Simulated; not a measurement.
# Ni5Y3H2C, r2SCAN: a self-consistent calculation at fixed positions

Program: an electronic-structure code (development build), plane waves with its own PAW datasets. The cell is a stack of two films. It was generated, and needn't be a real material.

## Input

Lengths are in Å, energies in eV and positions fractional. Keys for the starting density, mixing and convergence are left out.

```yaml
crystal:
  lattice:
    - [3.856551, -0.053631, 0.10977]
    - [-0.076379, 5.486267, -0.256985]
    - [0.236728, -0.38915, 8.20739]
  atoms:
    - { symbol: Ni, position: [0.226876, 0.301775, 0.264008] }
    - { symbol: Ni, position: [0.232203, 0.788591, 0.082299] }
    - { symbol: Ni, position: [0.757334, 0.309729, 0.394015] }
    - { symbol: Ni, position: [0.763259, 0.553003, 0.17144] }
    - { symbol: Ni, position: [0.747607, 0.062097, 0.155278] }
    - { symbol: "Y", position: [0.205874, 0.811704, 0.412391] }
    - { symbol: H, position: [0.373751, 0.776673, 0.589191] }
    - { symbol: H, position: [0.892764, 0.57726, 0.732876] }
    - { symbol: "Y", position: [0.415692, 0.383437, 0.592794] }
    - { symbol: "Y", position: [0.87934, 0.927272, 0.728043] }
    - { symbol: C, position: [0.385383, 0.167959, 0.879321] }
kpoints:
  mp_grid: { grid: [5, 4, 3], shift: [0.5, 0.5, 0.5] }
magnetization:
  spin_polarized: false
scf:
  occupations: { method: fermi_dirac }
  lower_state_search: "off"
hamiltonian:
  pseudopotentials: { kind: paw }
  xc: r2scan
basis:
  ecutwfc: 500
```

## Result

- Free energy: -41081.9231 eV per cell, -3734.7203 eV per atom (its zero depends on the PAW datasets)
- Energy extrapolated to zero smearing: -41081.7307 eV per cell
- Valence electrons: 129
- k-points at the start of the run: 30
- Spin: not polarised

Electrons near each atom are the smooth valence density's integral over a sphere (radii in Å: Ni 1.38, Y 1.40, H 0.66, C 1.06). The spheres may overlap, only waves up to 11 Å⁻¹ are summed, and the values aren't ionic charges.

| Atom | Electrons |
|---|---|
| Ni 1 | 18.02 |
| Ni 2 | 17.42 |
| Ni 3 | 18.56 |
| Ni 4 | 17.54 |
| Ni 5 | 17.55 |
| Y 6 | 9.17 |
| H 7 | 0.82 |
| H 8 | 0.69 |
| Y 9 | 9.36 |
| Y 10 | 8.98 |
| C 11 | 3.23 |

Long-wave Fourier components of the smooth valence density, as its integral over the cell times exp(-iG·r), in electrons:

| h k l | d, Å | Re | Im |
|---|---|---|---|
| 0 0 1 | 8.171 | 1.90 | -52.0 |
| 0 1 0 | 5.467 | -2.21 | -11.7 |
| 0 1 -1 | 4.752 | 24.6 | 9.99 |
| 0 1 1 | 4.360 | -0.74 | 30.2 |
| 0 0 2 | 4.085 | -18.9 | -22.4 |
| 1 0 0 | 3.851 | 4.38 | 8.01 |
| 1 0 1 | 3.560 | 10.3 | -6.17 |
| 0 1 -2 | 3.429 | -19.3 | 18.9 |
| 1 0 -1 | 3.411 | -5.23 | 3.02 |
| 1 -1 0 | 3.184 | -10.0 | -9.41 |
| 0 1 2 | 3.136 | 23.8 | 10.2 |
| 1 1 0 | 3.114 | 18.6 | 4.94 |
| 1 -1 1 | 3.072 | -4.83 | 14.8 |
| 1 1 -1 | 2.917 | 5.54 | 2.96 |

This state isn't known to be the ground state.
